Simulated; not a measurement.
# O8S2Hg2, PBE: a self-consistent calculation at fixed positions

Program: an electronic-structure code (development build), plane waves with its own PAW datasets. The cell is a slab in vacuum. It was generated, and needn't be a real material.

## Input

Lengths are in Å, energies in eV and positions fractional. Keys for the starting density, mixing and convergence are left out.

```yaml
crystal:
  lattice:
    - [6.758701, 0.0, 0.0]
    - [-0.059893, 4.789128, 0.0]
    - [0.0, 0.0, 20.06060506]
  atoms:
    - { symbol: O, position: [0.030972, 0.953393, 0.54801576] }
    - { symbol: O, position: [0.506487, 0.447932, 0.44696447] }
    - { symbol: S, position: [0.016044, 0.248615, 0.54074714] }
    - { symbol: S, position: [0.510246, 0.769292, 0.45825064] }
    - { symbol: O, position: [0.211484, 0.38717, 0.56979847] }
    - { symbol: O, position: [0.846403, 0.397004, 0.57117092] }
    - { symbol: O, position: [0.680071, 0.87078, 0.42371603] }
    - { symbol: O, position: [0.312681, 0.90506, 0.42590559] }
    - { symbol: Hg, position: [0.011658, 0.744732, 0.42595982] }
    - { symbol: Hg, position: [0.516621, 0.280569, 0.57628397] }
    - { symbol: O, position: [0.001692, 0.312487, 0.4677428] }
    - { symbol: O, position: [0.5137, 0.822254, 0.52648468] }
kpoints:
  mp_grid: { grid: [3, 4, 1], shift: [0.5, 0.0, 0.0] }
magnetization:
  spin_polarized: false
scf:
  occupations: { method: fermi_dirac }
  lower_state_search: "off"
hamiltonian:
  pseudopotentials: { kind: paw }
  xc: pbe
efield:
  axis: 3
  dipole_correction: true
basis:
  ecutwfc: 420
```

## Result

- Free energy: -33960.0465 eV per cell, -2830.0039 eV per atom (its zero depends on the PAW datasets)
- Energy extrapolated to zero smearing: -33960.0394 eV per cell
- Valence electrons: 100
- k-points at the start of the run: 7
- Spin: not polarised

Electrons near each atom are the smooth valence density's integral over a sphere (radii in Å: O 0.95, S 1.32, Hg 1.40). The spheres may overlap, only waves up to 11 Å⁻¹ are summed, and the values aren't ionic charges.

| Atom | Electrons |
|---|---|
| O 1 | 5.96 |
| O 2 | 5.77 |
| S 3 | 9.81 |
| S 4 | 9.95 |
| O 5 | 5.79 |
| O 6 | 5.87 |
| O 7 | 5.99 |
| O 8 | 5.72 |
| Hg 9 | 18.35 |
| Hg 10 | 18.33 |
| O 11 | 5.89 |
| O 12 | 6.04 |

Long-wave Fourier components of the smooth valence density, as its integral over the cell times exp(-iG·r), in electrons:

| h k l | d, Å | Re | Im |
|---|---|---|---|
| 0 0 1 | 20.061 | -91.0 | -0.53 |
| 0 0 2 | 10.030 | 66.4 | 0.92 |
| 1 0 0 | 6.758 | -0.11 | -1.10 |
| 0 0 3 | 6.687 | -33.1 | -1.04 |
| 1 0 1 | 6.404 | -0.66 | -6.75 |
| 1 0 -1 | 6.404 | 0.47 | 8.88 |
| 1 0 2 | 5.605 | 1.52 | 12.2 |
| 1 0 -2 | 5.605 | -0.31 | -14.1 |
| 0 0 4 | 5.015 | -0.54 | 0.85 |
| 0 1 0 | 4.789 | -3.02 | 0.10 |
| 1 0 3 | 4.753 | -2.07 | -13.8 |
| 1 0 -3 | 4.753 | -0.21 | 15.3 |
| 0 1 1 | 4.658 | 22.1 | -4.69 |
| 0 1 -1 | 4.658 | -16.8 | 4.45 |

This state isn't known to be the ground state.
